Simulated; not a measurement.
# Si4Au3IrCe4, r2SCAN: a self-consistent calculation at fixed positions

Program: an electronic-structure code (development build), plane waves with its own PAW datasets. The cell is a crystal's, with a point defect. It was generated, and needn't be a real material.

## Input

Lengths are in Å, energies in eV and positions fractional. Keys for the starting density, mixing and convergence are left out.

```yaml
crystal:
  lattice:
    - [6.508902, 3.757612, -9.0e-06]
    - [-2.169547, 3.757462, -3.7e-05]
    - [2.169701, 3.757475, 7.719102]
  atoms:
    - { symbol: Si, position: [0.041132, 0.401287, 0.23246] }
    - { symbol: Si, position: [0.569702, 0.837321, 0.21626] }
    - { symbol: Si, position: [0.448944, 0.154639, 0.729307] }
    - { symbol: Si, position: [0.987592, 0.650864, 0.74243] }
    - { symbol: Au, position: [0.283017, 0.591119, 0.760809] }
    - { symbol: Au, position: [0.79164, 0.13629, 0.770449] }
    - { symbol: Ir, position: [0.178553, 0.860508, 0.279505] }
    - { symbol: Au, position: [0.706512, 0.36665, 0.267233] }
    - { symbol: Ce, position: [0.475993, 0.470079, 0.013165] }
    - { symbol: Ce, position: [0.992796, 0.020874, 0.006264] }
    - { symbol: Ce, position: [0.248917, 0.241541, 0.498448] }
    - { symbol: Ce, position: [0.768021, 0.740519, 0.489368] }
kpoints:
  mp_grid: { grid: [3, 4, 3], shift: [0.0, 0.0, 0.5] }
magnetization:
  spin_polarized: false
scf:
  occupations: { method: fermi_dirac }
  lower_state_search: standard
hamiltonian:
  pseudopotentials: { kind: paw }
  xc: r2scan
basis:
  ecutwfc: 500
```

## Result

- Free energy: -80363.1880 eV per cell, -6696.9323 eV per atom (its zero depends on the PAW datasets)
- Energy extrapolated to zero smearing: -80362.8789 eV per cell
- Valence electrons: 138
- k-points at the start of the run: 19
- Spin: not polarised

Electrons near each atom are the smooth valence density's integral over a sphere (radii in Å: Si 1.40, Au 1.40, Ir 1.40, Ce 1.40). The spheres may overlap, only waves up to 11 Å⁻¹ are summed, and the values aren't ionic charges.

| Atom | Electrons |
|---|---|
| Si 1 | 3.68 |
| Si 2 | 3.54 |
| Si 3 | 3.56 |
| Si 4 | 3.63 |
| Au 5 | 18.28 |
| Au 6 | 18.01 |
| Ir 7 | 16.06 |
| Au 8 | 18.21 |
| Ce 9 | 9.28 |
| Ce 10 | 9.35 |
| Ce 11 | 9.32 |
| Ce 12 | 9.33 |

Long-wave Fourier components of the smooth valence density, as its integral over the cell times exp(-iG·r), in electrons:

| h k l | d, Å | Re | Im |
|---|---|---|---|
| 0 0 1 | 7.719 | -0.86 | 0.10 |
| 1 0 0 | 6.758 | 4.55 | 1.24 |
| 1 0 1 | 6.758 | 3.46 | 0.35 |
| 1 0 -1 | 4.246 | -5.16 | 1.63 |
| 1 0 2 | 4.246 | -2.84 | 0.02 |
| 0 1 0 | 4.177 | -4.91 | -5.86 |
| 0 1 1 | 4.177 | 2.82 | -3.53 |
| 0 0 2 | 3.860 | -34.1 | 10.4 |
| 2 0 1 | 3.758 | -7.35 | -0.77 |
| 1 -1 0 | 3.758 | -3.10 | 1.09 |
| 1 1 1 | 3.757 | -5.75 | 2.27 |
| 2 0 0 | 3.379 | -36.1 | -1.32 |
| 2 0 2 | 3.379 | 36.8 | -5.47 |
| 1 -1 1 | 3.379 | -37.9 | 6.43 |

This state isn't known to be the ground state.
